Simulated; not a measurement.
# Cr3Cl8, PBE: a self-consistent calculation at fixed positions

Program: an electronic-structure code (development build), plane waves with its own PAW datasets. The cell is a crystal's, with a point defect. It was generated, and needn't be a real material.

## Input

Lengths are in Å, energies in eV and positions fractional. Keys for the starting density, mixing and convergence are left out.

```yaml
crystal:
  lattice:
    - [6.534219, 0.093746, 0.147342]
    - [0.084345, 5.994122, 0.049923]
    - [0.154886, 0.058328, 7.021748]
  atoms:
    - { symbol: Cr, position: [0.023008, 0.017976, 0.025873], spin: 3.0 }
    - { symbol: Cr, position: [0.985508, 0.014825, 0.502166], spin: 3.0 }
    - { symbol: Cr, position: [0.477968, 0.499729, 0.266849], spin: 3.0 }
    - { symbol: Cl, position: [0.359603, 0.263467, 0.011094] }
    - { symbol: Cl, position: [0.351801, 0.255501, 0.502608] }
    - { symbol: Cl, position: [0.649763, 0.743318, 0.021689] }
    - { symbol: Cl, position: [0.625615, 0.755138, 0.526799] }
    - { symbol: Cl, position: [0.874893, 0.256397, 0.253632] }
    - { symbol: Cl, position: [0.860817, 0.256835, 0.732979] }
    - { symbol: Cl, position: [0.115442, 0.79356, 0.273674] }
    - { symbol: Cl, position: [0.113009, 0.760702, 0.728769] }
kpoints:
  mp_grid: { grid: [3, 3, 3], shift: [0.0, 0.5, 0.5] }
magnetization:
  spin_polarized: true
scf:
  occupations: { method: cold, width: 0.0802 }
hamiltonian:
  pseudopotentials: { kind: paw }
  xc: pbe
total_charge: -1
basis:
  ecutwfc: 420
```

## Result

- Free energy: -18774.3650 eV per cell, -1706.7605 eV per atom (its zero depends on the PAW datasets)
- Energy extrapolated to zero smearing: -18774.3657 eV per cell
- Valence electrons: 99
- k-points at the start of the run: 14
- Spin: collinear
- Total spin moment of the cell: about 11.0 μB

Electrons near each atom are the smooth valence density's integral over a sphere (radii in Å: Cr 1.40, Cl 1.28). The spheres may overlap, only waves up to 11 Å⁻¹ are summed, and the values aren't ionic charges. The spin moments are the program's own, from other spheres that don't overlap.

| Atom | Electrons | Spin moment, μB |
|---|---|---|
| Cr 1 | 12.98 | 3.20 |
| Cr 2 | 13.28 | 2.92 |
| Cr 3 | 12.90 | 3.24 |
| Cl 4 | 6.20 | -0.01 |
| Cl 5 | 6.22 | -0.03 |
| Cl 6 | 6.19 | -0.03 |
| Cl 7 | 6.16 | -0.05 |
| Cl 8 | 6.29 | 0.00 |
| Cl 9 | 6.23 | -0.01 |
| Cl 10 | 6.37 | 0.01 |
| Cl 11 | 6.22 | -0.02 |

Long-wave Fourier components of the smooth valence density, as its integral over the cell times exp(-iG·r), in electrons:

| h k l | d, Å | Re | Im |
|---|---|---|---|
| 0 0 1 | 7.016 | -4.04 | -14.5 |
| 1 0 0 | 6.527 | 14.2 | -1.69 |
| 0 1 0 | 5.992 | 12.9 | -2.70 |
| 1 0 1 | 4.888 | -2.74 | 8.11 |
| 1 0 -1 | 4.677 | 2.24 | -10.6 |
| 0 1 1 | 4.592 | -0.78 | 7.62 |
| 0 1 -1 | 4.521 | 1.04 | -9.40 |
| 1 1 0 | 4.477 | 32.7 | -2.06 |
| 1 -1 0 | 4.354 | 36.4 | 1.92 |
| 1 1 1 | 3.848 | -2.72 | -14.7 |
| 1 -1 1 | 3.730 | 1.59 | -15.5 |
| 1 1 -1 | 3.704 | -3.20 | 9.29 |
| 1 -1 -1 | 3.670 | -0.18 | 10.6 |
| 0 0 2 | 3.508 | 9.82 | -5.34 |

This state isn't known to be the ground state.
